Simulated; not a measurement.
# Ca2, r2SCAN: a self-consistent calculation at fixed positions

Program: an electronic-structure code (development build), plane waves with its own PAW datasets. The system is an isolated atom, molecule or cluster in a periodic box.

## Input

Lengths are in Å, energies in eV and positions fractional. Keys for the starting density, mixing and convergence are left out.

```yaml
crystal:
  lattice:
    - [11.771071, 0.0, 0.0]
    - [0.0, 15.68868, 0.0]
    - [0.0, 0.0, 10.520821]
  atoms:
    - { symbol: Ca, position: [0.149868, 0.129381, 0.695263] }
    - { symbol: Ca, position: [0.042516, 0.866448, 0.564472] }
kpoints:
  mp_grid: { grid: [1, 1, 1], shift: [0.0, 0.0, 0.0] }
magnetization:
  spin_polarized: false
scf:
  occupations: { method: fermi_dirac, width: 0.0278 }
  lower_state_search: "off"
hamiltonian:
  pseudopotentials: { kind: paw }
  xc: r2scan
basis:
  ecutwfc: 500
```

## Result

- Free energy: -3639.4216 eV per cell, -1819.7108 eV per atom (its zero depends on the PAW datasets)
- Energy extrapolated to zero smearing: -3639.4216 eV per cell
- Valence electrons: 20
- k-points at the start of the run: 1
- Spin: not polarised

Electrons near each atom are the smooth valence density's integral over a sphere (radii in Å: Ca 1.40). The spheres may overlap, only waves up to 11 Å⁻¹ are summed, and the values aren't ionic charges.

| Atom | Electrons |
|---|---|
| Ca 1 | 8.18 |
| Ca 2 | 8.18 |

Long-wave Fourier components of the smooth valence density, as its integral over the cell times exp(-iG·r), in electrons:

| h k l | d, Å | Re | Im |
|---|---|---|---|
| 0 1 0 | 15.689 | 13.0 | 0.17 |
| 1 0 0 | 11.771 | 14.6 | -10.1 |
| 0 0 1 | 10.521 | -11.6 | 12.3 |
| 1 1 0 | 9.415 | 5.97 | -4.01 |
| 1 -1 0 | 9.415 | 13.1 | -9.27 |
| 0 1 1 | 8.738 | -4.08 | 4.22 |
| 0 1 -1 | 8.738 | -11.1 | -12.1 |
| 0 2 0 | 7.844 | -1.38 | -0.04 |
| 1 0 1 | 7.844 | -1.92 | 12.7 |
| 1 0 -1 | 7.844 | -17.0 | -3.66 |
| 1 1 -1 | 7.016 | -12.1 | -2.76 |
| 1 -1 1 | 7.016 | -2.31 | 16.7 |
| 1 -1 -1 | 7.016 | -10.4 | -2.08 |
| 1 2 0 | 6.528 | -5.57 | 3.64 |

This state isn't known to be the ground state.
